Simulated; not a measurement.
# Cl8Th2, a composed functional: a self-consistent calculation at fixed positions

Program: an electronic-structure code (development build), plane waves with its own PAW datasets. The cell matches entry 2311069 of the Crystallography Open Database, at 1.028 times its volume per atom.

## Input

Lengths are in Å, energies in eV and positions fractional. Keys for the starting density, mixing and convergence are left out.

```yaml
crystal:
  lattice:
    - [-4.275252, 4.275252, 3.768155]
    - [4.275252, -4.275252, 3.768155]
    - [4.275252, 4.275252, -3.768155]
  atoms:
    - { symbol: Cl, position: [0.196, 0.916, 0.28] }
    - { symbol: Cl, position: [0.666, 0.886, 0.22] }
    - { symbol: Cl, position: [0.636, 0.916, 0.72] }
    - { symbol: Cl, position: [0.666, 0.446, 0.78] }
    - { symbol: Cl, position: [0.554, 0.334, 0.22] }
    - { symbol: Cl, position: [0.084, 0.804, 0.72] }
    - { symbol: Cl, position: [0.114, 0.334, 0.78] }
    - { symbol: Cl, position: [0.084, 0.364, 0.28] }
    - { symbol: Th, position: [0.0, 0.0, 0.0] }
    - { symbol: Th, position: [0.75, 0.25, 0.5] }
kpoints:
  mp_grid: { grid: [3, 3, 3], shift: [0.5, 0.5, 0.5] }
magnetization:
  spin_polarized: false
scf:
  occupations: { method: gaussian, width: 0.0551 }
  lower_state_search: "off"
hamiltonian:
  pseudopotentials: { kind: paw }
  xc: { exchange: r2scan, correlation: pbe }
basis:
  ecutwfc: 500
```

## Result

- Free energy: -35176.8502 eV per cell, -3517.6850 eV per atom (its zero depends on the PAW datasets)
- Energy extrapolated to zero smearing: -35176.8502 eV per cell
- Valence electrons: 80
- k-points at the start of the run: 6
- Spin: not polarised

Electrons near each atom are the smooth valence density's integral over a sphere (radii in Å: Cl 1.28, Th 1.40). The spheres may overlap, only waves up to 11 Å⁻¹ are summed, and the values aren't ionic charges.

| Atom | Electrons |
|---|---|
| Cl 1 | 6.36 |
| Cl 2 | 6.36 |
| Cl 3 | 6.36 |
| Cl 4 | 6.36 |
| Cl 5 | 6.36 |
| Cl 6 | 6.36 |
| Cl 7 | 6.36 |
| Cl 8 | 6.36 |
| Th 9 | 8.69 |
| Th 10 | 8.69 |

Long-wave Fourier components of the smooth valence density, as its integral over the cell times exp(-iG·r), in electrons:

| h k l | d, Å | Re | Im |
|---|---|---|---|
| 0 1 0 | 5.654 | 9.42 | -9.42 |
| 0 1 -1 | 5.654 | 9.42 | 9.42 |
| 1 0 0 | 5.654 | 9.42 | 9.42 |
| 1 0 -1 | 5.654 | 9.42 | -9.42 |
| 1 -1 1 | 4.275 | 14.0 | 0.00 |
| 1 -1 -1 | 4.275 | 14.0 | 0.00 |
| 0 1 1 | 3.410 | -0.10 | -0.10 |
| 0 1 -2 | 3.410 | -0.10 | 0.10 |
| 1 0 1 | 3.410 | -0.10 | 0.10 |
| 1 0 -2 | 3.410 | -0.10 | -0.10 |
| 1 -2 0 | 3.410 | -0.10 | 0.10 |
| 1 -2 1 | 3.410 | -0.10 | -0.10 |
| 2 -1 0 | 3.410 | -0.10 | 0.10 |
| 2 -1 -1 | 3.410 | -0.10 | -0.10 |

This state isn't known to be the ground state.
